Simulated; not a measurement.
# GeI4, PBE: a self-consistent calculation at fixed positions

Program: an electronic-structure code (development build), plane waves with its own PAW datasets. The cell is a known structure type with other elements put in, at an estimated volume. It was generated, and needn't be a real material.

## Input

Lengths are in Å, energies in eV and positions fractional. Keys for the starting density, mixing and convergence are left out.

```yaml
crystal:
  lattice:
    - [6.075525, 0.0, 0.0]
    - [0.0, 6.075525, 0.0]
    - [0.0, 0.0, 6.075525]
  atoms:
    - { symbol: Ge, position: [0.0, 0.0, 0.0] }
    - { symbol: I, position: [0.25, 0.25, 0.25] }
    - { symbol: I, position: [0.75, 0.75, 0.25] }
    - { symbol: I, position: [0.25, 0.75, 0.75] }
    - { symbol: I, position: [0.75, 0.25, 0.75] }
kpoints:
  mp_grid: { grid: [3, 3, 3], shift: [0.5, 0.5, 0.5] }
magnetization:
  spin_polarized: false
scf:
  occupations: { method: fermi_dirac, width: 0.0591 }
  lower_state_search: "off"
hamiltonian:
  pseudopotentials: { kind: paw }
  xc: pbe
basis:
  ecutwfc: 420
```

## Result

- Free energy: -34347.5996 eV per cell, -6869.5199 eV per atom (its zero depends on the PAW datasets)
- Energy extrapolated to zero smearing: -34347.5940 eV per cell
- Valence electrons: 82
- k-points at the start of the run: 4
- Spin: not polarised

Electrons near each atom are the smooth valence density's integral over a sphere (radii in Å: Ge 1.40, I 1.40). The spheres may overlap, only waves up to 11 Å⁻¹ are summed, and the values aren't ionic charges.

| Atom | Electrons |
|---|---|
| Ge 1 | 12.73 |
| I 2 | 15.05 |
| I 3 | 15.05 |
| I 4 | 15.05 |
| I 5 | 15.05 |

Long-wave Fourier components of the smooth valence density, as the integral over the cell of the density times exp(-iG·r), in electrons:

| h k l | d, Å | Re | Im |
|---|---|---|---|
| 0 0 1 | 6.075 | 12.4 | 0.00 |
| 0 1 0 | 6.075 | 12.4 | 0.00 |
| 1 0 0 | 6.075 | 12.4 | 0.00 |
| 0 1 1 | 4.296 | 10.9 | 0.00 |
| 0 1 -1 | 4.296 | 10.9 | 0.00 |
| 1 0 1 | 4.296 | 10.9 | 0.00 |
| 1 0 -1 | 4.296 | 10.9 | 0.00 |
| 1 1 0 | 4.296 | 10.9 | 0.00 |
| 1 -1 0 | 4.296 | 10.9 | 0.00 |
| 1 1 1 | 3.508 | 10.4 | 45.6 |
| 1 1 -1 | 3.508 | 10.4 | -45.6 |
| 1 -1 1 | 3.508 | 10.4 | -45.6 |
| 1 -1 -1 | 3.508 | 10.4 | 45.6 |
| 0 0 2 | 3.038 | -31.1 | 0.00 |

This state isn't known to be the ground state.
